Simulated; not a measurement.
# O8Ta2Lu2, a composed functional: a self-consistent calculation at fixed positions

Program: an electronic-structure code (development build), plane waves with its own PAW datasets. The cell matches entry 1530904 of the Crystallography Open Database, at 0.971 times its volume per atom.

## Input

Lengths are in Å, energies in eV and positions fractional. Keys for the starting density, mixing and convergence are left out.

```yaml
crystal:
  lattice:
    - [5.188916, 0.0, 0.0]
    - [0.0, 5.371122, 0.0]
    - [-0.530923, 0.0, 4.984459]
  atoms:
    - { symbol: O, position: [0.0995, 0.0844, 0.2505] }
    - { symbol: O, position: [0.4005, 0.0844, 0.7495] }
    - { symbol: O, position: [0.9005, 0.9156, 0.7495] }
    - { symbol: O, position: [0.5995, 0.9156, 0.2505] }
    - { symbol: O, position: [0.5018, 0.433, 0.2704] }
    - { symbol: O, position: [0.9982, 0.433, 0.7296] }
    - { symbol: O, position: [0.4982, 0.567, 0.7296] }
    - { symbol: O, position: [0.0018, 0.567, 0.2704] }
    - { symbol: Ta, position: [0.25, 0.3038, 0.0] }
    - { symbol: Ta, position: [0.75, 0.6962, 0.0] }
    - { symbol: Lu, position: [0.25, 0.7681, 0.5] }
    - { symbol: Lu, position: [0.75, 0.2319, 0.5] }
kpoints:
  mp_grid: { grid: [4, 4, 4], shift: [0.5, 0.0, 0.0] }
magnetization:
  spin_polarized: false
scf:
  occupations: { method: cold, width: 0.0243 }
  lower_state_search: "off"
hamiltonian:
  pseudopotentials: { kind: paw }
  xc: { exchange: { rpw86: 0.52, slater: 0.48 }, correlation: lyp }
basis:
  ecutwfc: 420
```

## Result

- Free energy: -53308.8001 eV per cell, -4442.4000 eV per atom (its zero depends on the PAW datasets)
- Energy extrapolated to zero smearing: -53308.8001 eV per cell
- Valence electrons: 124
- k-points at the start of the run: 24
- Spin: not polarised

Electrons near each atom are the smooth valence density's integral over a sphere (radii in Å: O 0.95, Ta 1.40, Lu 1.40). The spheres may overlap, only waves up to 11 Å⁻¹ are summed, and the values aren't ionic charges.

| Atom | Electrons |
|---|---|
| O 1 | 5.73 |
| O 2 | 5.73 |
| O 3 | 5.73 |
| O 4 | 5.73 |
| O 5 | 5.87 |
| O 6 | 5.87 |
| O 7 | 5.87 |
| O 8 | 5.87 |
| Ta 9 | 11.83 |
| Ta 10 | 11.83 |
| Lu 11 | 23.49 |
| Lu 12 | 23.49 |

Long-wave Fourier components of the smooth valence density, as its integral over the cell times exp(-iG·r), in electrons:

| h k l | d, Å | Re | Im |
|---|---|---|---|
| 0 1 0 | 5.371 | -2.60 | 0.00 |
| 0 0 1 | 4.984 | -26.2 | 0.00 |
| 1 1 0 | 3.721 | 17.2 | 0.00 |
| 1 -1 0 | 3.721 | -17.2 | 0.00 |
| 0 1 1 | 3.654 | -7.10 | 0.00 |
| 0 1 -1 | 3.654 | -7.10 | 0.00 |
| 1 1 -1 | 3.097 | -47.3 | 0.00 |
| 1 -1 -1 | 3.097 | 47.3 | 0.00 |
| 1 1 1 | 2.878 | -45.0 | 0.00 |
| 1 -1 1 | 2.878 | 45.0 | 0.00 |
| 0 2 0 | 2.686 | -20.9 | 0.00 |
| 2 0 0 | 2.580 | -20.7 | 0.00 |
| 0 0 2 | 2.492 | 9.65 | 0.00 |
| 2 0 -1 | 2.397 | 33.0 | 0.00 |

This state isn't known to be the ground state.
